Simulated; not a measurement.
# Fe2Nb4S8, a composed functional: a self-consistent calculation at fixed positions

Program: an electronic-structure code (development build), plane waves with its own PAW datasets. The cell is a slab in vacuum. It was generated, and needn't be a real material.

## Input

Lengths are in Å, energies in eV and positions fractional. Keys for the starting density, mixing and convergence are left out.

```yaml
crystal:
  lattice:
    - [5.844875, 0.0, 0.0]
    - [0.012471, -3.364335, 0.0]
    - [0.0, 0.0, 27.04805176]
  atoms:
    - { symbol: Fe, position: [0.957607, 0.12417, 0.31425554] }
    - { symbol: Fe, position: [0.433271, 0.58168, 0.52692224] }
    - { symbol: Nb, position: [0.379392, 0.584913, 0.41103015] }
    - { symbol: Nb, position: [0.922086, 0.083394, 0.62948622] }
    - { symbol: Nb, position: [0.926735, 0.048609, 0.41927685] }
    - { symbol: Nb, position: [0.452361, 0.566779, 0.63390155] }
    - { symbol: S, position: [0.793721, 0.617659, 0.35669387] }
    - { symbol: S, position: [0.270005, 0.068054, 0.58096863] }
    - { symbol: S, position: [0.63954, 0.044681, 0.47188554] }
    - { symbol: S, position: [0.109384, 0.485239, 0.68574446] }
    - { symbol: S, position: [0.264559, 0.069156, 0.37162139] }
    - { symbol: S, position: [0.768403, 0.597153, 0.58166402] }
    - { symbol: S, position: [0.08896, 0.587832, 0.4822821] }
    - { symbol: S, position: [0.611579, 0.152239, 0.67978083] }
kpoints:
  mp_grid: { grid: [3, 5, 1], shift: [0.0, 0.0, 0.0] }
magnetization:
  spin_polarized: false
scf:
  occupations: { method: methfessel_paxton, width: 0.0351 }
  lower_state_search: "off"
hamiltonian:
  pseudopotentials: { kind: paw }
  xc: { exchange: pbe, correlation: vwn5 }
efield:
  axis: 3
  dipole_correction: true
  amplitude: 0.144
basis:
  ecutwfc: 420
```

## Result

- Free energy: -34764.5223 eV per cell, -2483.1802 eV per atom (its zero depends on the PAW datasets)
- Energy extrapolated to zero smearing: -34764.5222 eV per cell
- Valence electrons: 132
- k-points at the start of the run: 8
- Spin: not polarised

Electrons near each atom are the smooth valence density's integral over a sphere (radii in Å: Fe 1.40, Nb 1.40, S 1.32). The spheres may overlap, only waves up to 11 Å⁻¹ are summed, and the values aren't ionic charges.

| Atom | Electrons |
|---|---|
| Fe 1 | 15.63 |
| Fe 2 | 15.69 |
| Nb 3 | 11.97 |
| Nb 4 | 11.88 |
| Nb 5 | 11.78 |
| Nb 6 | 11.98 |
| S 7 | 5.68 |
| S 8 | 5.71 |
| S 9 | 5.61 |
| S 10 | 5.51 |
| S 11 | 6.27 |
| S 12 | 5.85 |
| S 13 | 5.48 |
| S 14 | 5.92 |

Long-wave Fourier components of the smooth valence density, as its integral over the cell times exp(-iG·r), in electrons:

| h k l | d, Å | Re | Im |
|---|---|---|---|
| 0 0 1 | 27.048 | -96.3 | -0.11 |
| 0 0 2 | 13.524 | 21.8 | -0.66 |
| 0 0 3 | 9.016 | 29.6 | 0.74 |
| 0 0 4 | 6.762 | -30.0 | 2.29 |
| 1 0 0 | 5.845 | 3.68 | -1.81 |
| 1 0 1 | 5.713 | 6.73 | -12.5 |
| 1 0 -1 | 5.713 | 2.54 | 21.0 |
| 0 0 5 | 5.410 | 3.99 | -7.27 |
| 1 0 2 | 5.365 | -19.4 | 8.46 |
| 1 0 -2 | 5.365 | -18.5 | -25.3 |
| 1 0 3 | 4.904 | 18.3 | 5.04 |
| 1 0 -3 | 4.904 | 23.8 | 12.2 |
| 0 0 6 | 4.508 | 10.5 | 8.05 |
| 1 0 4 | 4.422 | -6.35 | -8.13 |

This state isn't known to be the ground state.
